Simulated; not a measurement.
# Se4Tb2Rb2, r2SCAN: a self-consistent calculation at fixed positions

Program: an electronic-structure code (development build), plane waves with its own PAW datasets. The cell is a slab in vacuum. It was generated, and needn't be a real material.

## Input

Lengths are in Å, energies in eV and positions fractional. Keys for the starting density, mixing and convergence are left out.

```yaml
crystal:
  lattice:
    - [4.157437, 0.0, 0.0]
    - [-0.032336, 9.077552, 0.0]
    - [0.0, 0.0, 20.51327426]
  atoms:
    - { symbol: Se, position: [0.731923, 0.588005, 0.41436583] }
    - { symbol: Se, position: [0.321954, 0.385574, 0.56078045] }
    - { symbol: Se, position: [0.680164, 0.156635, 0.42685234] }
    - { symbol: Se, position: [0.167668, 0.99177, 0.58563417] }
    - { symbol: Tb, position: [0.156266, 0.374362, 0.4267702], spin: 6.0 }
    - { symbol: Tb, position: [0.764578, 0.174333, 0.55836985], spin: -6.0 }
    - { symbol: Rb, position: [0.219449, 0.908761, 0.42669092] }
    - { symbol: Rb, position: [0.764151, 0.703363, 0.56545378] }
kpoints:
  mp_grid: { grid: [4, 2, 1], shift: [0.5, 0.0, 0.0] }
magnetization:
  spin_polarized: true
scf:
  occupations: { method: fermi_dirac }
hamiltonian:
  pseudopotentials: { kind: paw }
  xc: r2scan
efield:
  axis: 3
  dipole_correction: true
basis:
  ecutwfc: 500
```

## Result

- Free energy: -48395.0525 eV per cell, -6049.3816 eV per atom (its zero depends on the PAW datasets)
- Energy extrapolated to zero smearing: -48395.0443 eV per cell
- Valence electrons: 120
- k-points at the start of the run: 4
- Spin: collinear
- Total spin moment of the cell: about 0.0 μB

Electrons near each atom are the smooth valence density's integral over a sphere (radii in Å: Se 1.40, Tb 1.40, Rb 1.40). The spheres may overlap, only waves up to 11 Å⁻¹ are summed, and the values aren't ionic charges. The spin moments are the program's own, from other spheres that don't overlap.

| Atom | Electrons | Spin moment, μB |
|---|---|---|
| Se 1 | 15.11 | -0.01 |
| Se 2 | 15.18 | -0.01 |
| Se 3 | 15.25 | 0.00 |
| Se 4 | 15.27 | 0.01 |
| Tb 5 | 16.69 | 5.92 |
| Tb 6 | 16.87 | -5.88 |
| Rb 7 | 7.51 | 0.00 |
| Rb 8 | 7.49 | 0.00 |

Long-wave Fourier components of the smooth valence density, as the integral over the cell of the density times exp(-iG·r), in electrons:

| h k l | d, Å | Re | Im |
|---|---|---|---|
| 0 0 1 | 20.513 | -106 | -3.11 |
| 0 0 2 | 10.257 | 70.1 | 4.39 |
| 0 1 0 | 9.078 | -0.73 | -30.1 |
| 0 1 1 | 8.301 | 1.73 | 38.8 |
| 0 1 -1 | 8.301 | 0.02 | 16.8 |
| 0 0 3 | 6.838 | -22.4 | -2.87 |
| 0 1 2 | 6.798 | -2.92 | -39.4 |
| 0 1 -2 | 6.798 | 0.53 | -3.53 |
| 0 1 3 | 5.462 | 4.09 | 30.9 |
| 0 1 -3 | 5.462 | -1.21 | -6.44 |
| 0 0 4 | 5.128 | -23.1 | -1.17 |
| 0 2 0 | 4.539 | 5.07 | -4.97 |
| 0 1 4 | 4.465 | -4.96 | -15.1 |
| 0 1 -4 | 4.465 | 2.28 | 11.6 |

This state isn't known to be the ground state. An open f shell has many self-consistent states, and a run often ends in a higher one.
